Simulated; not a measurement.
# BiSc, PBE: a self-consistent calculation at fixed positions

Program: an electronic-structure code (development build), plane waves with its own PAW datasets. The cell is a known structure type with other elements put in, then strained and with its atoms displaced. It was generated, and needn't be a real material.

## Input

Lengths are in Å, energies in eV and positions fractional. Keys for the starting density, mixing and convergence are left out.

```yaml
crystal:
  lattice:
    - [3.790946, 0.006197, -0.02204]
    - [0.006197, 3.803406, -0.036966]
    - [-0.02204, -0.036966, 3.821007]
  atoms:
    - { symbol: Bi, position: [0.990202, 0.010228, 0.027996] }
    - { symbol: Sc, position: [0.475371, 0.50122, 0.469929] }
kpoints:
  mp_grid: { grid: [5, 5, 5], shift: [0.0, 0.0, 0.5] }
magnetization:
  spin_polarized: false
scf:
  occupations: { method: fermi_dirac }
  lower_state_search: "off"
hamiltonian:
  pseudopotentials: { kind: paw }
  xc: pbe
basis:
  ecutwfc: 420
```

## Result

- Free energy: -14533.1731 eV per cell, -7266.5866 eV per atom (its zero depends on the PAW datasets)
- Energy extrapolated to zero smearing: -14533.1257 eV per cell
- Valence electrons: 26
- k-points at the start of the run: 63
- Spin: not polarised

Electrons near each atom are the smooth valence density's integral over a sphere (radii in Å: Bi 1.40, Sc 1.40). The spheres may overlap, only waves up to 11 Å⁻¹ are summed, and the values aren't ionic charges.

| Atom | Electrons |
|---|---|
| Bi 1 | 12.92 |
| Sc 2 | 9.37 |

Long-wave Fourier components of the smooth valence density, as its integral over the cell times exp(-iG·r), in electrons:

| h k l | d, Å | Re | Im |
|---|---|---|---|
| 0 0 1 | 3.820 | 2.39 | -3.18 |
| 0 1 0 | 3.803 | 2.38 | -0.58 |
| 1 0 0 | 3.791 | 2.46 | -0.55 |
| 0 1 -1 | 2.722 | 12.6 | -0.36 |
| 1 0 -1 | 2.707 | 12.5 | 1.43 |
| 1 1 0 | 2.689 | 12.5 | 0.82 |
| 1 -1 0 | 2.681 | 12.4 | 1.78 |
| 1 0 1 | 2.675 | 12.2 | 1.15 |
| 0 1 1 | 2.669 | 12.2 | -0.59 |
| 1 1 -1 | 2.222 | 0.44 | 1.09 |
| 1 -1 1 | 2.200 | 0.74 | -1.84 |
| 1 -1 -1 | 2.189 | 0.22 | 1.62 |
| 1 1 1 | 2.177 | 0.58 | -2.39 |
| 0 0 2 | 1.910 | 7.27 | 0.08 |

This state isn't known to be the ground state.
